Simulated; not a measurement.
# B6Cr2Th, a composed functional: a self-consistent calculation at fixed positions

Program: an electronic-structure code (development build), plane waves with its own PAW datasets. The cell matches entry 1511595 of the Crystallography Open Database, at 0.998 times its volume per atom.

## Input

Lengths are in Å, energies in eV and positions fractional. Keys for the starting density, mixing and convergence are left out.

```yaml
crystal:
  lattice:
    - [-1.578126, 3.293676, 4.179686]
    - [3.156252, 0.0, 0.0]
    - [1.578126, 3.293676, -4.179686]
  atoms:
    - { symbol: B, position: [0.5396, 0.3031, 0.9334] }
    - { symbol: B, position: [0.0666, 0.3031, 0.4604] }
    - { symbol: B, position: [0.4604, 0.6969, 0.0666] }
    - { symbol: B, position: [0.9334, 0.6969, 0.5396] }
    - { symbol: Cr, position: [0.3459, 0.8459, 0.6541] }
    - { symbol: Cr, position: [0.6541, 0.1541, 0.3459] }
    - { symbol: Th, position: [0.0, 0.0, 0.0] }
    - { symbol: B, position: [0.6423, 0.5, 0.6423] }
    - { symbol: B, position: [0.3577, 0.5, 0.3577] }
kpoints:
  mp_grid: { grid: [2, 4, 2], shift: [0, 0, 0] }
magnetization:
  spin_polarized: false
scf:
  occupations: { method: cold, width: 0.0137 }
hamiltonian:
  pseudopotentials: { kind: paw }
  xc:
    exchange: hjs_pbesol
    correlation: pbesol
    exx: { coeff: 0.183, omega: 0.293 }
basis:
  ecutwfc: 420
```

## Result

The hybrid ran on the mesh above. Its free energy and density were then corrected to a 4×6×4 mesh, by adding the change that a PBEsol run showed between the two meshes.

- Free energy: -20724.5320 eV per cell, -2302.7258 eV per atom (its zero depends on the PAW datasets)
- Valence electrons: 58
- k-points at the start of the run: 9
- Spin: not polarised

Electrons near each atom are the smooth valence density's integral over a sphere (radii in Å: B 1.15, Cr 1.40, Th 1.40). The spheres may overlap, only waves up to 11 Å⁻¹ are summed, and the values aren't ionic charges.

| Atom | Electrons |
|---|---|
| B 1 | 3.30 |
| B 2 | 3.30 |
| B 3 | 3.30 |
| B 4 | 3.30 |
| Cr 5 | 14.26 |
| Cr 6 | 14.26 |
| Th 7 | 8.71 |
| B 8 | 3.36 |
| B 9 | 3.36 |

Long-wave Fourier components of the smooth valence density, as its integral over the cell times exp(-iG·r), in electrons:

| h k l | d, Å | Re | Im |
|---|---|---|---|
| 0 0 1 | 5.174 | -8.84 | 0.00 |
| 1 0 0 | 5.174 | -8.84 | 0.00 |
| 1 0 -1 | 4.180 | -3.86 | 0.00 |
| 1 0 1 | 3.294 | 17.5 | 0.00 |
| 0 1 0 | 2.953 | 9.62 | 0.00 |
| 1 -1 -1 | 2.953 | 9.62 | 0.00 |
| 0 1 1 | 2.846 | -12.8 | 0.00 |
| 1 -1 0 | 2.846 | -12.8 | 0.00 |
| 0 0 2 | 2.587 | -0.58 | 0.00 |
| 2 0 0 | 2.587 | -0.58 | 0.00 |
| 1 0 -2 | 2.566 | 17.7 | 0.00 |
| 2 0 -1 | 2.566 | 17.7 | 0.00 |
| 0 1 -1 | 2.353 | 8.38 | 0.00 |
| 1 1 0 | 2.353 | 8.38 | 0.00 |

This state isn't known to be the ground state.
